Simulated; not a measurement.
# Na2Cl, PBE: a self-consistent calculation at fixed positions

Program: an electronic-structure code (development build), plane waves with its own PAW datasets. The cell is a crystal's, with a point defect. It was generated, and needn't be a real material.

## Input

Lengths are in Å, energies in eV and positions fractional. Keys for the starting density, mixing and convergence are left out.

```yaml
crystal:
  lattice:
    - [-2.665642, 0.038595, 2.879726]
    - [2.736544, -0.037931, 2.950629]
    - [-0.076527, 6.01204, 0.000664]
  atoms:
    - { symbol: Na, position: [0.986561, 0.999148, 0.030402] }
    - { symbol: Na, position: [0.468652, 0.501793, 0.496637] }
    - { symbol: Cl, position: [0.506286, 0.510854, 0.997506] }
kpoints:
  mp_grid: { grid: [5, 5, 3], shift: [0.5, 0.0, 0.5] }
magnetization:
  spin_polarized: false
scf:
  occupations: { method: fermi_dirac }
  lower_state_search: "off"
hamiltonian:
  pseudopotentials: { kind: paw }
  xc: pbe
basis:
  ecutwfc: 420
```

## Result

- Free energy: -4055.4891 eV per cell, -1351.8297 eV per atom (its zero depends on the PAW datasets)
- Energy extrapolated to zero smearing: -4055.4708 eV per cell
- Valence electrons: 25
- k-points at the start of the run: 38
- Spin: not polarised

Electrons near each atom are the smooth valence density's integral over a sphere (radii in Å: Na 1.40, Cl 1.28). The spheres may overlap, only waves up to 11 Å⁻¹ are summed, and the values aren't ionic charges.

| Atom | Electrons |
|---|---|
| Na 1 | 8.23 |
| Na 2 | 8.19 |
| Cl 3 | 6.23 |

Long-wave Fourier components of the smooth valence density, as its integral over the cell times exp(-iG·r), in electrons:

| h k l | d, Å | Re | Im |
|---|---|---|---|
| 0 0 1 | 6.010 | 5.79 | -1.61 |
| 0 1 0 | 4.012 | -4.84 | 0.46 |
| 1 0 0 | 3.912 | -4.64 | -0.61 |
| 0 1 -1 | 3.367 | 9.57 | 1.48 |
| 1 0 1 | 3.309 | 9.50 | 0.85 |
| 0 1 1 | 3.307 | 9.58 | -0.99 |
| 1 0 -1 | 3.249 | 9.35 | 3.28 |
| 0 0 2 | 3.005 | 16.4 | -2.09 |
| 1 1 0 | 2.914 | 16.4 | 1.44 |
| 1 -1 0 | 2.700 | 15.5 | 1.90 |
| 1 1 1 | 2.623 | 2.91 | -2.19 |
| 1 1 -1 | 2.622 | 2.63 | 0.37 |
| 1 -1 1 | 2.488 | 2.62 | -1.97 |
| 1 -1 -1 | 2.438 | 2.28 | 0.53 |

This state isn't known to be the ground state.
